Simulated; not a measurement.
# Cs2Sb2O4, r2SCAN: a self-consistent calculation at fixed positions

Program: an electronic-structure code (development build), plane waves with its own PAW datasets. The cell is a known structure type with other elements put in, at an estimated volume, with no exact symmetry. It was generated, and needn't be a real material.

## Input

Lengths are in Å, energies in eV and positions fractional. Keys for the starting density, mixing and convergence are left out.

```yaml
crystal:
  lattice:
    - [3.98808079, 4.8531236, 0.02598066]
    - [3.99527857, -4.8590918, 0.0350812]
    - [2.86779436, 0.00223782, -4.69062061]
  atoms:
    - { symbol: Cs, position: [0.659599, 0.376547, 0.7464] }
    - { symbol: Cs, position: [0.359031, 0.661748, 0.229816] }
    - { symbol: Sb, position: [0.075396, 0.918748, 0.742245] }
    - { symbol: Sb, position: [0.934918, 0.091988, 0.247879] }
    - { symbol: O, position: [0.78479, 0.868523, 0.723804] }
    - { symbol: O, position: [0.129592, 0.219629, 0.813392] }
    - { symbol: O, position: [0.211681, 0.139479, 0.268883] }
    - { symbol: O, position: [0.861769, 0.775383, 0.242385] }
kpoints:
  mp_grid: { grid: [3, 3, 4], shift: [0.5, 0.5, 0.0] }
magnetization:
  spin_polarized: false
scf:
  occupations: { method: fermi_dirac }
  lower_state_search: "off"
hamiltonian:
  pseudopotentials: { kind: paw }
  xc: r2scan
basis:
  ecutwfc: 500
```

## Result

- Free energy: -26645.9172 eV per cell, -3330.7396 eV per atom (its zero depends on the PAW datasets)
- Energy extrapolated to zero smearing: -26645.9172 eV per cell
- Valence electrons: 72
- k-points at the start of the run: 19
- Spin: not polarised

Electrons near each atom are the smooth valence density's integral over a sphere (radii in Å: Cs 1.40, Sb 1.40, O 0.95). The spheres may overlap, only waves up to 11 Å⁻¹ are summed, and the values aren't ionic charges.

| Atom | Electrons |
|---|---|
| Cs 1 | 6.72 |
| Cs 2 | 6.70 |
| Sb 3 | 13.47 |
| Sb 4 | 13.92 |
| O 5 | 5.80 |
| O 6 | 5.72 |
| O 7 | 5.87 |
| O 8 | 5.70 |

Long-wave Fourier components of the smooth valence density, as the integral over the cell of the density times exp(-iG·r), in electrons:

| h k l | d, Å | Re | Im |
|---|---|---|---|
| 0 1 0 | 5.600 | 22.7 | 0.06 |
| 1 0 0 | 5.588 | 25.0 | 0.03 |
| 1 -1 0 | 4.856 | 28.8 | 0.28 |
| 1 0 1 | 4.713 | -1.07 | -2.00 |
| 0 0 1 | 4.712 | 0.99 | -0.48 |
| 0 1 1 | 4.711 | -2.46 | -2.09 |
| 1 1 1 | 3.876 | -2.60 | -0.93 |
| 1 1 0 | 3.421 | 14.9 | -2.75 |
| 1 -1 1 | 3.385 | 14.0 | 1.62 |
| 1 -1 -1 | 3.379 | -13.4 | 1.84 |
| 0 1 -1 | 3.032 | 1.91 | -1.49 |
| 0 2 1 | 3.031 | -29.7 | 1.69 |
| 2 0 1 | 3.028 | 25.1 | -1.85 |
| 1 0 -1 | 3.028 | -0.08 | -1.26 |

This state isn't known to be the ground state.
